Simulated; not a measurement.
# Ge2Ru2Al, r2SCAN: a self-consistent calculation at fixed positions

Program: an electronic-structure code (development build), plane waves with its own PAW datasets. The cell is a known structure type with other elements put in, at an estimated volume. It was generated, and needn't be a real material.

## Input

Lengths are in Å, energies in eV and positions fractional. Keys for the starting density, mixing and convergence are left out.

```yaml
crystal:
  lattice:
    - [0.0, 4.092089, 0.0]
    - [4.092089, 0.0, 0.0]
    - [2.046045, 2.046045, -4.752685]
  atoms:
    - { symbol: Ge, position: [0.375, 0.375, 0.25] }
    - { symbol: Ge, position: [0.625, 0.625, 0.75] }
    - { symbol: Ru, position: [0.75, 0.25, 0.5] }
    - { symbol: Ru, position: [0.25, 0.75, 0.5] }
    - { symbol: Al, position: [0.0, 0.0, 0.0] }
kpoints:
  mp_grid: { grid: [5, 5, 4], shift: [0.5, 0.5, 0.5] }
magnetization:
  spin_polarized: false
scf:
  occupations: { method: fermi_dirac }
  lower_state_search: "off"
hamiltonian:
  pseudopotentials: { kind: paw }
  xc: r2scan
basis:
  ecutwfc: 500
```

## Result

- Free energy: -20927.1956 eV per cell, -4185.4391 eV per atom (its zero depends on the PAW datasets)
- Energy extrapolated to zero smearing: -20927.1386 eV per cell
- Valence electrons: 63
- k-points at the start of the run: 30
- Spin: not polarised

Electrons near each atom are the smooth valence density's integral over a sphere (radii in Å: Ge 1.40, Ru 1.40, Al 1.40). The spheres may overlap, only waves up to 11 Å⁻¹ are summed, and the values aren't ionic charges.

| Atom | Electrons |
|---|---|
| Ge 1 | 13.70 |
| Ge 2 | 13.70 |
| Ru 3 | 15.45 |
| Ru 4 | 15.45 |
| Al 5 | 1.70 |

Long-wave Fourier components of the smooth valence density, as its integral over the cell times exp(-iG·r), in electrons:

| h k l | d, Å | Re | Im |
|---|---|---|---|
| 0 0 1 | 4.753 | -24.5 | 0.00 |
| 0 1 0 | 3.759 | -14.4 | 0.00 |
| 0 1 1 | 3.759 | -14.4 | 0.00 |
| 1 0 0 | 3.759 | -14.4 | 0.00 |
| 1 0 1 | 3.759 | -14.4 | 0.00 |
| 1 1 1 | 2.893 | 0.52 | 0.00 |
| 1 -1 0 | 2.893 | 0.53 | 0.00 |
| 0 1 2 | 2.505 | 12.3 | 0.00 |
| 0 1 -1 | 2.505 | 12.3 | 0.00 |
| 1 0 2 | 2.505 | 12.3 | 0.00 |
| 1 0 -1 | 2.505 | 12.3 | 0.00 |
| 1 1 0 | 2.471 | 15.8 | 0.00 |
| 1 1 2 | 2.471 | 15.8 | 0.00 |
| 1 -1 1 | 2.471 | 15.8 | 0.00 |

This state isn't known to be the ground state.
